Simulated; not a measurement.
# LuCsS2, r2SCAN: a self-consistent calculation at fixed positions

Program: an electronic-structure code (development build), plane waves with its own PAW datasets. The cell is a known structure type with other elements put in, at an estimated volume. It was generated, and needn't be a real material.

## Input

Lengths are in Å, energies in eV and positions fractional. Keys for the starting density, mixing and convergence are left out.

```yaml
crystal:
  lattice:
    - [4.201546, 0.0, 0.0]
    - [-2.100773, 3.638648, 0.0]
    - [0.0, -2.425762, 7.14494]
  atoms:
    - { symbol: Lu, position: [0.5, 0.0, 0.5] }
    - { symbol: Cs, position: [0.0, 0.0, 0.0] }
    - { symbol: S, position: [0.24146, 0.48292, 0.72438] }
    - { symbol: S, position: [0.75854, 0.51708, 0.27562] }
kpoints:
  mp_grid: { grid: [5, 5, 3], shift: [0.0, 0.5, 0.0] }
magnetization:
  spin_polarized: false
scf:
  occupations: { method: fermi_dirac }
  lower_state_search: "off"
hamiltonian:
  pseudopotentials: { kind: paw }
  xc: r2scan
basis:
  ecutwfc: 500
```

## Result

- Free energy: -22248.2635 eV per cell, -5562.0659 eV per atom (its zero depends on the PAW datasets)
- Energy extrapolated to zero smearing: -22248.2635 eV per cell
- Valence electrons: 46
- k-points at the start of the run: 24
- Spin: not polarised

Electrons near each atom are the smooth valence density's integral over a sphere (radii in Å: Lu 1.40, Cs 1.40, S 1.32). The spheres may overlap, only waves up to 11 Å⁻¹ are summed, and the values aren't ionic charges.

| Atom | Electrons |
|---|---|
| Lu 1 | 22.59 |
| Cs 2 | 6.80 |
| S 3 | 5.36 |
| S 4 | 5.36 |

Long-wave Fourier components of the smooth valence density, as its integral over the cell times exp(-iG·r), in electrons:

| h k l | d, Å | Re | Im |
|---|---|---|---|
| 0 0 1 | 7.145 | -17.3 | 0.00 |
| 1 0 0 | 3.587 | -14.2 | 0.00 |
| 1 -1 0 | 3.587 | -14.2 | 0.00 |
| 0 1 -1 | 3.587 | -14.2 | 0.00 |
| 0 0 2 | 3.572 | 16.2 | 0.00 |
| 1 0 -1 | 3.446 | 15.6 | 0.00 |
| 1 -1 1 | 3.446 | 15.6 | 0.00 |
| 0 1 0 | 3.446 | 15.6 | 0.00 |
| 0 1 -2 | 3.010 | 25.5 | 0.00 |
| 1 0 1 | 3.010 | 25.5 | 0.00 |
| 1 -1 -1 | 3.010 | 25.5 | 0.00 |
| 0 1 1 | 2.774 | -12.6 | 0.00 |
| 1 0 -2 | 2.774 | -12.6 | 0.00 |
| 1 -1 2 | 2.774 | -12.6 | 0.00 |

This state isn't known to be the ground state.
